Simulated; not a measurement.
# Ba3Bi3Na3, PBE: a self-consistent calculation at fixed positions

Program: an electronic-structure code (development build), plane waves with its own PAW datasets. The cell is strained, with displaced atoms. It was generated, and needn't be a real material.

## Input

Lengths are in Å, energies in eV and positions fractional. Keys for the starting density, mixing and convergence are left out.

```yaml
crystal:
  lattice:
    - [4.288985, 7.429108, 0.000413]
    - [-4.289433, 7.429367, 0.000194]
    - [0.000129, 0.000208, 5.083655]
  atoms:
    - { symbol: Ba, position: [0.427952, 0.566437, 0.048256] }
    - { symbol: Ba, position: [0.579503, 0.997371, 0.965343] }
    - { symbol: Ba, position: [0.987119, 0.415904, 0.041566] }
    - { symbol: Bi, position: [0.949786, 0.988599, 0.026014] }
    - { symbol: Na, position: [0.239693, 0.988315, 0.456886] }
    - { symbol: Na, position: [0.002959, 0.764805, 0.492042] }
    - { symbol: Na, position: [0.752044, 0.275508, 0.538272] }
    - { symbol: Bi, position: [0.675641, 0.654574, 0.505337] }
    - { symbol: Bi, position: [0.344003, 0.358218, 0.447353] }
kpoints:
  mp_grid: { grid: [3, 3, 4], shift: [0.0, 0.0, 0.0] }
magnetization:
  spin_polarized: false
scf:
  occupations: { method: fermi_dirac }
  lower_state_search: "off"
hamiltonian:
  pseudopotentials: { kind: paw }
  xc: pbe
basis:
  ecutwfc: 420
```

## Result

- Free energy: -59503.3306 eV per cell, -6611.4812 eV per atom (its zero depends on the PAW datasets)
- Energy extrapolated to zero smearing: -59503.3271 eV per cell
- Valence electrons: 102
- k-points at the start of the run: 19
- Spin: not polarised

Electrons near each atom are the smooth valence density's integral over a sphere (radii in Å: Ba 1.40, Bi 1.40, Na 1.40). The spheres may overlap, only waves up to 11 Å⁻¹ are summed, and the values aren't ionic charges.

| Atom | Electrons |
|---|---|
| Ba 1 | 7.41 |
| Ba 2 | 7.39 |
| Ba 3 | 7.36 |
| Bi 4 | 12.97 |
| Na 5 | 8.24 |
| Na 6 | 8.33 |
| Na 7 | 8.33 |
| Bi 8 | 13.01 |
| Bi 9 | 13.01 |

Long-wave Fourier components of the smooth valence density, as the integral over the cell of the density times exp(-iG·r), in electrons:

| h k l | d, Å | Re | Im |
|---|---|---|---|
| 0 1 0 | 7.429 | -1.17 | 1.64 |
| 1 1 0 | 7.429 | 6.61 | 4.22 |
| 1 0 0 | 7.429 | 1.92 | 5.89 |
| 0 0 1 | 5.084 | -15.6 | -8.25 |
| 1 2 0 | 4.289 | 14.6 | -1.38 |
| 1 -1 0 | 4.289 | 19.0 | -4.45 |
| 2 1 0 | 4.289 | 18.5 | 6.00 |
| 1 1 1 | 4.196 | 6.88 | 3.42 |
| 1 0 1 | 4.196 | 0.76 | 1.55 |
| 0 1 -1 | 4.196 | 12.9 | -3.29 |
| 0 1 1 | 4.196 | 11.5 | 0.40 |
| 1 1 -1 | 4.195 | 3.41 | 5.12 |
| 1 0 -1 | 4.195 | 15.9 | 4.21 |
| 0 2 0 | 3.715 | 7.56 | 7.21 |

This state isn't known to be the ground state.
